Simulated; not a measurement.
# KF6RhRb2, RPBE +U: a self-consistent calculation at fixed positions

Program: an electronic-structure code (development build), plane waves with its own PAW datasets. The cell is strained, with displaced atoms. It was generated, and needn't be a real material.

## Input

Lengths are in Å, energies in eV and positions fractional. Keys for the starting density, mixing and convergence are left out.

```yaml
crystal:
  lattice:
    - [0.007553, 4.698891, 4.595858]
    - [4.539687, -0.004735, 4.608146]
    - [4.494442, 4.665934, 0.04051]
  atoms:
    - { symbol: K, position: [0.511744, 0.483063, 0.520505] }
    - { symbol: F, position: [0.774998, 0.219098, 0.238551] }
    - { symbol: F, position: [0.230836, 0.781986, 0.224525] }
    - { symbol: F, position: [0.198997, 0.785753, 0.80042] }
    - { symbol: F, position: [0.761907, 0.22103, 0.796734] }
    - { symbol: F, position: [0.234887, 0.206968, 0.784697] }
    - { symbol: F, position: [0.787741, 0.780933, 0.199939] }
    - { symbol: Rh, position: [0.006497, 0.009173, 7.6e-05] }
    - { symbol: Rb, position: [0.265213, 0.256674, 0.235042] }
    - { symbol: Rb, position: [0.742383, 0.754673, 0.755885] }
kpoints:
  mp_grid: { grid: [4, 4, 4], shift: [0.5, 0.5, 0.5] }
magnetization:
  spin_polarized: true
scf:
  occupations: { method: fermi_dirac }
hamiltonian:
  pseudopotentials: { kind: paw }
  xc: rpbe
  hubbard:
    projectors: all-electron-ortho-atomic
    sites:
      - { species: Rh, l: d, u_eff: 2.22 }
      - { species: F, l: p, u_eff: 0.0 }
    v: [{ species: [Rh, F], l: [d, p], v: 0.21, r_cut: 2.3 }]
basis:
  ecutwfc: 420
```

## Result

- Free energy: -19369.2014 eV per cell, -1936.9201 eV per atom (its zero depends on the PAW datasets)
- Energy extrapolated to zero smearing: -19369.2014 eV per cell
- Valence electrons: 86
- k-points at the start of the run: 32
- Spin: collinear, with every site's spin moment under 0.01 μB

Electrons near each atom are the smooth valence density's integral over a sphere (radii in Å: K 1.40, F 0.96, Rh 1.40, Rb 1.40). The spheres may overlap, only waves up to 11 Å⁻¹ are summed, and the values aren't ionic charges.

| Atom | Electrons |
|---|---|
| K 1 | 7.90 |
| F 2 | 6.70 |
| F 3 | 6.67 |
| F 4 | 6.73 |
| F 5 | 6.68 |
| F 6 | 6.72 |
| F 7 | 6.69 |
| Rh 8 | 16.43 |
| Rb 9 | 7.44 |
| Rb 10 | 7.44 |

Long-wave Fourier components of the smooth valence density, as its integral over the cell times exp(-iG·r), in electrons:

| h k l | d, Å | Re | Im |
|---|---|---|---|
| 0 1 0 | 5.327 | 15.3 | -1.51 |
| 1 1 1 | 5.319 | 12.8 | -0.91 |
| 1 0 0 | 5.306 | 12.7 | 0.14 |
| 0 0 1 | 5.256 | 16.9 | 0.53 |
| 1 0 1 | 4.685 | 21.3 | -2.26 |
| 1 1 0 | 4.581 | 21.6 | 1.05 |
| 0 1 1 | 4.513 | 21.7 | 0.90 |
| 2 1 1 | 3.286 | 15.0 | -1.75 |
| 0 1 -1 | 3.265 | 16.5 | 0.77 |
| 1 -1 0 | 3.264 | 15.8 | -3.29 |
| 1 1 2 | 3.237 | 15.6 | 1.58 |
| 1 2 1 | 3.234 | 15.6 | -2.84 |
| 1 0 -1 | 3.196 | 16.1 | -0.46 |
| 2 0 1 | 2.817 | 5.24 | 0.62 |

This state isn't known to be the ground state.
